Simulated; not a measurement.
# LaLiGa3, r2SCAN: a self-consistent calculation at fixed positions

Program: an electronic-structure code (development build), plane waves with its own PAW datasets. The cell is a known structure type with other elements put in, then strained and with its atoms displaced. It was generated, and needn't be a real material.

## Input

Lengths are in Å, energies in eV and positions fractional. Keys for the starting density, mixing and convergence are left out.

```yaml
crystal:
  lattice:
    - [0.0291, 4.337983, 0.025679]
    - [4.358068, 0.0291, 0.05066]
    - [2.131802, 2.152225, -4.933267]
  atoms:
    - { symbol: La, position: [0.140064, 0.136146, 0.731311] }
    - { symbol: Li, position: [0.526117, 0.510737, 0.971166] }
    - { symbol: Ga, position: [0.880794, 0.393646, 0.231653] }
    - { symbol: Ga, position: [0.386242, 0.885616, 0.232308] }
    - { symbol: Ga, position: [0.761347, 0.75467, 0.491925] }
kpoints:
  mp_grid: { grid: [5, 5, 4], shift: [0.0, 0.5, 0.0] }
magnetization:
  spin_polarized: false
scf:
  occupations: { method: gaussian, width: 0.0136 }
  lower_state_search: "off"
hamiltonian:
  pseudopotentials: { kind: paw }
  xc: r2scan
basis:
  ecutwfc: 500
```

## Result

- Free energy: -17843.0857 eV per cell, -3568.6171 eV per atom (its zero depends on the PAW datasets)
- Energy extrapolated to zero smearing: -17843.0856 eV per cell
- Valence electrons: 53
- k-points at the start of the run: 51
- Spin: not polarised

Electrons near each atom are the smooth valence density's integral over a sphere (radii in Å: La 1.40, Li 1.40, Ga 1.40). The spheres may overlap, only waves up to 11 Å⁻¹ are summed, and the values aren't ionic charges.

| Atom | Electrons |
|---|---|
| La 1 | 8.23 |
| Li 2 | 3.17 |
| Ga 3 | 12.16 |
| Ga 4 | 12.17 |
| Ga 5 | 12.31 |

Long-wave Fourier components of the smooth valence density, as its integral over the cell times exp(-iG·r), in electrons:

| h k l | d, Å | Re | Im |
|---|---|---|---|
| 0 0 1 | 4.970 | -7.05 | -15.1 |
| 0 1 0 | 4.026 | 1.64 | 6.51 |
| 1 0 0 | 3.993 | 2.04 | 6.47 |
| 1 0 1 | 3.958 | 1.84 | -5.89 |
| 0 1 1 | 3.956 | 2.26 | -5.96 |
| 1 1 1 | 3.094 | -3.26 | -0.17 |
| 1 -1 0 | 3.054 | -3.29 | -1.38 |
| 0 1 -1 | 2.668 | -5.33 | -10.1 |
| 1 1 0 | 2.657 | -9.76 | -19.4 |
| 1 0 -1 | 2.648 | -5.45 | -9.63 |
| 1 0 2 | 2.618 | -4.05 | 9.67 |
| 1 -1 1 | 2.612 | -9.52 | 19.6 |
| 0 1 2 | 2.607 | -4.39 | 9.37 |
| 1 1 2 | 2.597 | -8.24 | 19.8 |

This state isn't known to be the ground state.
